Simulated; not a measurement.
# ReO6Sr2Zn, a composed functional: a self-consistent calculation at fixed positions

Program: an electronic-structure code (development build), plane waves with its own PAW datasets. The cell is strained, with displaced atoms. It was generated, and needn't be a real material.

## Input

Lengths are in Å, energies in eV and positions fractional. Keys for the starting density, mixing and convergence are left out.

```yaml
crystal:
  lattice:
    - [-0.020578, 5.502715, 0.031132]
    - [5.602078, -0.020578, 0.078799]
    - [2.73421, 2.718731, -3.93257]
  atoms:
    - { symbol: Re, position: [0.490279, 0.493149, 0.036264] }
    - { symbol: O, position: [0.233602, 0.222912, 0.496983] }
    - { symbol: O, position: [0.745725, 0.724235, 0.557271] }
    - { symbol: O, position: [0.196751, 0.278792, 0.029146] }
    - { symbol: O, position: [0.306802, 0.816592, 0.989053] }
    - { symbol: O, position: [0.804788, 0.728771, 0.962351] }
    - { symbol: O, position: [0.679403, 0.191434, 0.020456] }
    - { symbol: Sr, position: [0.734201, 0.257528, 0.517149] }
    - { symbol: Sr, position: [0.252292, 0.727216, 0.506649] }
    - { symbol: Zn, position: [0.992898, 0.963973, 0.02654] }
kpoints:
  mp_grid: { grid: [4, 4, 5], shift: [0.5, 0.0, 0.0] }
magnetization:
  spin_polarized: false
scf:
  occupations: { method: fermi_dirac }
  lower_state_search: "off"
hamiltonian:
  pseudopotentials: { kind: paw }
  xc:
    exchange: { pbe: { weight: 1.0, kappa: 0.889, mu: 0.2335 } }
    correlation: { pbe: { weight: 1.0, beta: 0.0775 } }
basis:
  ecutwfc: 420
```

## Result

- Free energy: -24725.4681 eV per cell, -2472.5468 eV per atom (its zero depends on the PAW datasets)
- Energy extrapolated to zero smearing: -24725.3788 eV per cell
- Valence electrons: 83
- k-points at the start of the run: 40
- Spin: not polarised

Electrons near each atom are the smooth valence density's integral over a sphere (radii in Å: Re 1.40, O 0.95, Sr 1.40, Zn 1.40). The spheres may overlap, only waves up to 11 Å⁻¹ are summed, and the values aren't ionic charges.

| Atom | Electrons |
|---|---|
| Re 1 | 14.44 |
| O 2 | 5.75 |
| O 3 | 5.74 |
| O 4 | 5.69 |
| O 5 | 5.74 |
| O 6 | 5.77 |
| O 7 | 5.69 |
| Sr 8 | 8.09 |
| Sr 9 | 8.11 |
| Zn 10 | 11.96 |

Long-wave Fourier components of the smooth valence density, as its integral over the cell times exp(-iG·r), in electrons:

| h k l | d, Å | Re | Im |
|---|---|---|---|
| 0 1 0 | 4.645 | -0.13 | 1.63 |
| 1 0 0 | 4.553 | -2.00 | -0.43 |
| 0 1 1 | 4.523 | -1.91 | 2.26 |
| 1 0 1 | 4.505 | -4.81 | 0.75 |
| 0 0 1 | 3.986 | 17.5 | -1.28 |
| 1 -1 0 | 3.940 | 16.2 | -3.02 |
| 1 1 1 | 3.910 | 14.8 | 0.08 |
| 1 1 0 | 2.831 | 13.1 | 2.12 |
| 1 -1 1 | 2.819 | 15.0 | -2.71 |
| 0 2 1 | 2.800 | 17.7 | 3.48 |
| 1 -1 -1 | 2.786 | 13.1 | 0.79 |
| 1 1 2 | 2.753 | 14.1 | -3.14 |
| 2 0 1 | 2.751 | 17.7 | -2.15 |
| 0 1 -1 | 2.428 | 6.60 | 1.70 |

This state isn't known to be the ground state.
